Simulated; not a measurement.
# F6RbKCr, a composed functional: a self-consistent calculation at fixed positions

Program: an electronic-structure code (development build), plane waves with its own PAW datasets. The cell is a crystal's, with a point defect. It was generated, and needn't be a real material.

## Input

Lengths are in Å, energies in eV and positions fractional. Keys for the starting density, mixing and convergence are left out.

```yaml
crystal:
  lattice:
    - [-0.12264, 4.431805, 4.222939]
    - [4.376574, -0.15864, 4.258939]
    - [4.331503, 4.422734, -0.113569]
  atoms:
    - { symbol: F, position: [0.787978, 0.205606, 0.230405] }
    - { symbol: F, position: [0.197694, 0.783082, 0.229444] }
    - { symbol: F, position: [0.210838, 0.783344, 0.780163] }
    - { symbol: F, position: [0.757837, 0.229483, 0.784379] }
    - { symbol: F, position: [0.227461, 0.219094, 0.786101] }
    - { symbol: F, position: [0.782012, 0.788273, 0.214786] }
    - { symbol: Rb, position: [0.251395, 0.261065, 0.253434] }
    - { symbol: K, position: [0.497222, 0.478458, 0.509996] }
    - { symbol: Cr, position: [0.999725, 0.013733, 0.00794] }
kpoints:
  mp_grid: { grid: [4, 4, 4], shift: [0.5, 0.0, 0.5] }
magnetization:
  spin_polarized: false
scf:
  occupations: { method: gaussian, width: 0.0292 }
  lower_state_search: "off"
hamiltonian:
  pseudopotentials: { kind: paw }
  xc: { exchange: rpbe, correlation: pbe }
basis:
  ecutwfc: 420
```

## Result

- Free energy: -13067.0241 eV per cell, -1451.8916 eV per atom (its zero depends on the PAW datasets)
- Energy extrapolated to zero smearing: -13067.0103 eV per cell
- Valence electrons: 74
- k-points at the start of the run: 32
- Spin: not polarised

Electrons near each atom are the smooth valence density's integral over a sphere (radii in Å: F 0.96, Rb 1.40, K 1.40, Cr 1.40). The spheres may overlap, only waves up to 11 Å⁻¹ are summed, and the values aren't ionic charges.

| Atom | Electrons |
|---|---|
| F 1 | 6.71 |
| F 2 | 6.68 |
| F 3 | 6.66 |
| F 4 | 6.66 |
| F 5 | 6.71 |
| F 6 | 6.68 |
| Rb 7 | 7.46 |
| K 8 | 7.96 |
| Cr 9 | 14.13 |

Long-wave Fourier components of the smooth valence density, as its integral over the cell times exp(-iG·r), in electrons:

| h k l | d, Å | Re | Im |
|---|---|---|---|
| 0 1 0 | 5.173 | 12.3 | -8.45 |
| 1 0 0 | 5.119 | 12.2 | -6.29 |
| 0 0 1 | 5.110 | 11.5 | -6.71 |
| 1 1 1 | 4.934 | 11.7 | 4.35 |
| 1 0 1 | 4.502 | 25.1 | -2.57 |
| 0 1 1 | 4.412 | 25.1 | -1.85 |
| 1 1 0 | 4.295 | 24.9 | 2.91 |
| 1 -1 0 | 3.213 | 10.1 | -1.20 |
| 0 1 -1 | 3.163 | 9.43 | 1.41 |
| 1 0 -1 | 3.107 | 9.28 | 2.89 |
| 1 1 2 | 3.093 | 8.71 | -2.57 |
| 2 1 1 | 3.056 | 9.03 | -2.15 |
| 1 2 1 | 3.049 | 8.87 | -0.99 |
| 1 -1 1 | 2.749 | 5.03 | -3.55 |

This state isn't known to be the ground state.
